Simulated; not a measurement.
# Ga4V2Er, a composed functional: a self-consistent calculation at fixed positions

Program: an electronic-structure code (development build), plane waves with its own PAW datasets. The cell is a crystal's, with a point defect. It was generated, and needn't be a real material.

## Input

Lengths are in Å, energies in eV and positions fractional. Keys for the starting density, mixing and convergence are left out.

```yaml
crystal:
  lattice:
    - [0.023775, 0.012935, 5.264645]
    - [3.323741, -3.350926, 2.639138]
    - [3.218244, 3.269204, -2.609243]
  atoms:
    - { symbol: Ga, position: [0.345446, 0.985803, 0.669668] }
    - { symbol: Ga, position: [0.292932, 0.356599, 0.99271] }
    - { symbol: V, position: [0.641092, 0.004966, 0.369579] }
    - { symbol: Ga, position: [0.668031, 0.621598, 0.00269] }
    - { symbol: Er, position: [0.957325, 0.995474, 0.952275] }
    - { symbol: Ga, position: [0.818929, 0.509192, 0.489495] }
    - { symbol: V, position: [0.224414, 0.523239, 0.47597] }
kpoints:
  mp_grid: { grid: [4, 4, 4], shift: [0.0, 0.0, 0.5] }
magnetization:
  spin_polarized: false
scf:
  occupations: { method: fermi_dirac }
  lower_state_search: standard
hamiltonian:
  pseudopotentials: { kind: paw }
  xc: { exchange: r2scan, correlation: pbesol }
basis:
  ecutwfc: 500
```

## Result

- Free energy: -33130.2096 eV per cell, -4732.8871 eV per atom (its zero depends on the PAW datasets)
- Energy extrapolated to zero smearing: -33129.9855 eV per cell
- Valence electrons: 100
- k-points at the start of the run: 32
- Spin: not polarised

Electrons near each atom are the smooth valence density's integral over a sphere (radii in Å: Ga 1.40, V 1.40, Er 1.40). The spheres may overlap, only waves up to 11 Å⁻¹ are summed, and the values aren't ionic charges.

| Atom | Electrons |
|---|---|
| Ga 1 | 12.44 |
| Ga 2 | 12.44 |
| V 3 | 12.31 |
| Ga 4 | 12.45 |
| Er 5 | 20.13 |
| Ga 6 | 12.47 |
| V 7 | 12.27 |

Long-wave Fourier components of the smooth valence density, as its integral over the cell times exp(-iG·r), in electrons:

| h k l | d, Å | Re | Im |
|---|---|---|---|
| 0 1 0 | 4.715 | 3.43 | 2.35 |
| 0 0 1 | 4.600 | 5.12 | 5.13 |
| 1 0 0 | 4.133 | 2.29 | 2.25 |
| 1 1 0 | 4.120 | -8.81 | 3.02 |
| 1 1 -1 | 4.113 | 5.94 | -3.68 |
| 1 0 -1 | 4.083 | -2.68 | -1.17 |
| 0 1 -1 | 3.316 | 9.84 | -10.8 |
| 0 1 1 | 3.270 | 8.97 | 5.66 |
| 2 1 -1 | 2.632 | 31.8 | 18.6 |
| 1 -1 0 | 2.599 | 13.0 | 2.23 |
| 1 2 -1 | 2.598 | 19.2 | 3.96 |
| 1 2 0 | 2.588 | 23.4 | 6.41 |
| 1 -1 -1 | 2.575 | 29.7 | 0.70 |
| 1 0 1 | 2.568 | 15.4 | 4.08 |

This state isn't known to be the ground state.
